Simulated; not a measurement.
# Hg10C2Sb4, a composed functional: a self-consistent calculation at fixed positions

Program: an electronic-structure code (development build), plane waves with its own PAW datasets. The cell is a slab in vacuum. It was generated, and needn't be a real material.

## Input

Lengths are in Å, energies in eV and positions fractional. Keys for the starting density, mixing and convergence are left out.

```yaml
crystal:
  lattice:
    - [8.826072, 0.0, 0.0]
    - [-1.872255, 5.550223, 0.0]
    - [0.0, 0.0, 23.86931422]
  atoms:
    - { symbol: Hg, position: [0.287991, 0.574522, 0.60438015] }
    - { symbol: Hg, position: [0.85625, 0.413062, 0.54464228] }
    - { symbol: Hg, position: [0.713502, 0.825189, 0.35610575] }
    - { symbol: Hg, position: [0.121385, 0.990002, 0.40192009] }
    - { symbol: Hg, position: [0.833249, 0.356826, 0.4049996] }
    - { symbol: Hg, position: [0.751221, 0.834646, 0.58313286] }
    - { symbol: Hg, position: [0.12774, 0.011973, 0.53414891] }
    - { symbol: Hg, position: [0.27961, 0.566917, 0.35974207] }
    - { symbol: Hg, position: [0.499342, 0.002832, 0.45558336] }
    - { symbol: Hg, position: [0.476297, 0.454503, 0.47004341] }
    - { symbol: C, position: [0.994395, 0.674039, 0.64389425] }
    - { symbol: C, position: [0.997704, 0.208729, 0.63332783] }
    - { symbol: Sb, position: [0.843861, 0.885437, 0.46768386] }
    - { symbol: Sb, position: [0.501104, 0.218994, 0.36207807] }
    - { symbol: Sb, position: [0.210049, 0.506196, 0.46327401] }
    - { symbol: Sb, position: [0.508041, 0.231683, 0.58829188] }
kpoints:
  mp_grid: { grid: [2, 3, 1], shift: [0.5, 0.0, 0.0] }
magnetization:
  spin_polarized: false
scf:
  occupations: { method: fermi_dirac }
  lower_state_search: "off"
hamiltonian:
  pseudopotentials: { kind: paw }
  xc: { exchange: b88, correlation: vwn5 }
efield:
  axis: 3
  dipole_correction: true
basis:
  ecutwfc: 420
```

## Result

- Free energy: -166261.3451 eV per cell, -10391.3341 eV per atom (its zero depends on the PAW datasets)
- Energy extrapolated to zero smearing: -166261.1424 eV per cell
- Valence electrons: 268
- k-points at the start of the run: 3
- Spin: not polarised

Electrons near each atom are the smooth valence density's integral over a sphere (radii in Å: Hg 1.40, C 1.06, Sb 1.40). The spheres may overlap, only waves up to 11 Å⁻¹ are summed, and the values aren't ionic charges.

| Atom | Electrons |
|---|---|
| Hg 1 | 18.45 |
| Hg 2 | 18.51 |
| Hg 3 | 18.57 |
| Hg 4 | 18.60 |
| Hg 5 | 18.57 |
| Hg 6 | 18.52 |
| Hg 7 | 18.54 |
| Hg 8 | 18.64 |
| Hg 9 | 18.70 |
| Hg 10 | 18.78 |
| C 11 | 2.95 |
| C 12 | 2.98 |
| Sb 13 | 13.09 |
| Sb 14 | 13.09 |
| Sb 15 | 13.26 |
| Sb 16 | 12.90 |

Long-wave Fourier components of the smooth valence density, as its integral over the cell times exp(-iG·r), in electrons:

| h k l | d, Å | Re | Im |
|---|---|---|---|
| 0 0 1 | 23.869 | -224 | -34.7 |
| 0 0 2 | 11.935 | 117 | 43.4 |
| 1 0 0 | 8.363 | -10.7 | 1.14 |
| 0 0 3 | 7.956 | -8.20 | -21.9 |
| 1 0 1 | 7.893 | 7.27 | 10.1 |
| 1 0 -1 | 7.893 | 6.03 | -12.9 |
| 1 0 2 | 6.849 | 3.29 | -11.9 |
| 1 0 -2 | 6.849 | 0.52 | 15.7 |
| 0 0 4 | 5.967 | -52.4 | -9.35 |
| 1 0 3 | 5.764 | -14.0 | 5.62 |
| 1 0 -3 | 5.764 | -1.31 | -9.51 |
| 0 1 0 | 5.550 | -4.78 | 0.91 |
| 1 -1 0 | 5.506 | 14.6 | 8.65 |
| 0 1 1 | 5.406 | 1.38 | -3.21 |

This state isn't known to be the ground state.
